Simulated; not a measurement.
# Fe4C4O12, PBE +U: a self-consistent calculation at fixed positions

Program: an electronic-structure code (development build), plane waves with its own PAW datasets. The cell matches entry 9015828 of the Crystallography Open Database, at 0.986 times its volume per atom.

## Input

Lengths are in Å, energies in eV and positions fractional. Keys for the starting density, mixing and convergence are left out.

```yaml
crystal:
  lattice:
    - [0.0, 2.59623096, 8.92928036]
    - [-2.2484093, -1.29812543, 8.92928036]
    - [2.2484093, -1.29812543, 8.92928036]
  atoms:
    - { symbol: Fe, position: [0.0, 0.0, 0.0], spin: 4.0 }
    - { symbol: Fe, position: [0.5, 0.5, 0.5], spin: 4.0 }
    - { symbol: Fe, position: [0.25, 0.25, 0.25], spin: -4.0 }
    - { symbol: Fe, position: [0.75, 0.75, 0.75], spin: -4.0 }
    - { symbol: C, position: [0.125, 0.125, 0.125] }
    - { symbol: C, position: [0.625, 0.625, 0.625] }
    - { symbol: C, position: [0.375, 0.375, 0.375] }
    - { symbol: C, position: [0.875, 0.875, 0.875] }
    - { symbol: O, position: [0.125, 0.847, 0.403] }
    - { symbol: O, position: [0.625, 0.347, 0.903] }
    - { symbol: O, position: [0.403, 0.125, 0.847] }
    - { symbol: O, position: [0.903, 0.625, 0.347] }
    - { symbol: O, position: [0.347, 0.903, 0.625] }
    - { symbol: O, position: [0.847, 0.403, 0.125] }
    - { symbol: O, position: [0.375, 0.653, 0.097] }
    - { symbol: O, position: [0.875, 0.153, 0.597] }
    - { symbol: O, position: [0.097, 0.375, 0.653] }
    - { symbol: O, position: [0.597, 0.875, 0.153] }
    - { symbol: O, position: [0.153, 0.597, 0.875] }
    - { symbol: O, position: [0.653, 0.097, 0.375] }
kpoints:
  mp_grid: { grid: [5, 5, 5], shift: [0.0, 0.0, 0.0] }
magnetization:
  spin_polarized: true
scf:
  occupations: { method: fermi_dirac, width: 0.0177 }
hamiltonian:
  pseudopotentials: { kind: paw }
  xc: pbe
  hubbard:
    projectors: all-electron-ortho-atomic
    sites: [{ species: Fe, l: d, u: 7.68, j: 0.55 }]
basis:
  ecutwfc: 420
```

## Result

- Free energy: -25718.2527 eV per cell, -1285.9126 eV per atom (its zero depends on the PAW datasets)
- Energy extrapolated to zero smearing: -25718.2527 eV per cell
- Valence electrons: 152
- k-points at the start of the run: 63 (the crystal's symmetry wasn't imposed)
- Spin: collinear
- Total spin moment of the cell: about 0.0 μB

Electrons near each atom are the smooth valence density's integral over a sphere (radii in Å: Fe 1.40, C 1.06, O 0.95). The spheres may overlap, only waves up to 11 Å⁻¹ are summed, and the values aren't ionic charges. The spin moments are the program's own, from other spheres that don't overlap.

| Atom | Electrons | Spin moment, μB |
|---|---|---|
| Fe 1 | 16.19 | 3.36 |
| Fe 2 | 16.19 | 3.36 |
| Fe 3 | 16.19 | -3.36 |
| Fe 4 | 16.19 | -3.36 |
| C 5 | 6.46 | 0.00 |
| C 6 | 6.46 | 0.00 |
| C 7 | 6.46 | 0.00 |
| C 8 | 6.46 | 0.00 |
| O 9 | 6.14 | 0.00 |
| O 10 | 6.14 | 0.00 |
| O 11 | 6.14 | 0.00 |
| O 12 | 6.14 | 0.00 |
| O 13 | 6.14 | 0.00 |
| O 14 | 6.14 | 0.00 |
| O 15 | 6.14 | 0.00 |
| O 16 | 6.14 | 0.00 |
| O 17 | 6.14 | 0.00 |
| O 18 | 6.14 | 0.00 |
| O 19 | 6.14 | 0.00 |
| O 20 | 6.14 | 0.00 |

Long-wave Fourier components of the smooth valence density, as its integral over the cell times exp(-iG·r), in electrons:

| h k l | d, Å | Re | Im |
|---|---|---|---|
| 1 0 1 | 3.740 | 0.07 | 0.00 |
| 0 1 1 | 3.740 | -0.07 | 0.00 |
| 1 1 2 | 3.366 | 26.8 | 0.00 |
| 1 2 1 | 3.366 | 26.5 | 0.00 |
| 2 1 1 | 3.366 | 26.5 | 0.00 |
| 2 3 3 | 2.539 | 58.2 | 0.00 |
| 3 2 3 | 2.539 | 58.2 | 0.00 |
| 3 3 2 | 2.539 | 57.7 | 0.00 |
| 0 1 -1 | 2.248 | 24.6 | 0.00 |
| 1 0 -1 | 2.248 | 24.6 | 0.00 |
| 1 -1 0 | 2.248 | 24.3 | 0.00 |
| 4 4 4 | 2.232 | -10.2 | 0.00 |
| 3 4 3 | 2.207 | -0.12 | 0.00 |
| 4 3 3 | 2.207 | 0.12 | 0.00 |

This state isn't known to be the ground state.
